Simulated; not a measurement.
# LaCs2F6, a composed functional: a self-consistent calculation at fixed positions

Program: an electronic-structure code (development build), plane waves with its own PAW datasets. The cell is a known structure type with other elements put in, then strained and with its atoms displaced. It was generated, and needn't be a real material.

## Input

Lengths are in Å, energies in eV and positions fractional. Keys for the starting density, mixing and convergence are left out.

```yaml
crystal:
  lattice:
    - [3.319371, 5.682511, -0.029458]
    - [-3.281329, 5.660547, -0.029974]
    - [0.000404, -0.026849, 5.195544]
  atoms:
    - { symbol: La, position: [0.003537, 0.986533, 0.994856] }
    - { symbol: Cs, position: [0.312029, 0.34555, 0.679792] }
    - { symbol: Cs, position: [0.670354, 0.653875, 0.308963] }
    - { symbol: F, position: [0.146361, 0.670666, 0.183647] }
    - { symbol: F, position: [0.154904, 0.164766, 0.195614] }
    - { symbol: F, position: [0.659807, 0.162881, 0.213094] }
    - { symbol: F, position: [0.845698, 0.320004, 0.797675] }
    - { symbol: F, position: [0.315579, 0.845458, 0.816095] }
    - { symbol: F, position: [0.844875, 0.830114, 0.801803] }
kpoints:
  mp_grid: { grid: [2, 2, 3], shift: [0, 0, 0] }
magnetization:
  spin_polarized: false
scf:
  occupations: { method: fermi_dirac, width: 0.0406 }
hamiltonian:
  pseudopotentials: { kind: paw }
  xc:
    exchange: pbe
    correlation: pbe
    exx: { coeff: 0.444, omega: 0.275 }
basis:
  ecutwfc: 420
```

## Result

The hybrid ran on the mesh above. Its free energy and density were then corrected to a 3×3×4 mesh, by adding the change that a PBE run showed between the two meshes.

- Free energy: -22472.2033 eV per cell, -2496.9115 eV per atom (its zero depends on the PAW datasets)
- Valence electrons: 71
- k-points at the start of the run: 8
- Spin: not polarised

Electrons near each atom are the smooth valence density's integral over a sphere (radii in Å: La 1.40, Cs 1.40, F 0.96). The spheres may overlap, only waves up to 11 Å⁻¹ are summed, and the values aren't ionic charges.

| Atom | Electrons |
|---|---|
| La 1 | 8.80 |
| Cs 2 | 6.69 |
| Cs 3 | 6.69 |
| F 4 | 6.78 |
| F 5 | 6.73 |
| F 6 | 6.73 |
| F 7 | 6.74 |
| F 8 | 6.81 |
| F 9 | 6.76 |

Long-wave Fourier components of the smooth valence density, as its integral over the cell times exp(-iG·r), in electrons:

| h k l | d, Å | Re | Im |
|---|---|---|---|
| 1 0 0 | 5.722 | 11.4 | -0.71 |
| 0 1 0 | 5.688 | 8.42 | 0.29 |
| 1 1 0 | 5.671 | 8.21 | 0.70 |
| 0 0 1 | 5.195 | 15.9 | -0.05 |
| 1 0 -1 | 3.856 | 11.5 | -3.01 |
| 1 1 -1 | 3.851 | 6.64 | -0.71 |
| 0 1 -1 | 3.846 | 12.7 | 1.73 |
| 1 0 1 | 3.837 | 8.88 | 0.13 |
| 0 1 1 | 3.826 | 6.86 | 2.38 |
| 1 1 1 | 3.811 | 12.5 | 0.63 |
| 1 -1 0 | 3.300 | 0.16 | -1.43 |
| 2 1 0 | 3.290 | 0.17 | 0.21 |
| 1 2 0 | 3.271 | 0.14 | 0.03 |
| 2 0 0 | 2.861 | -13.0 | -1.66 |

This state isn't known to be the ground state.
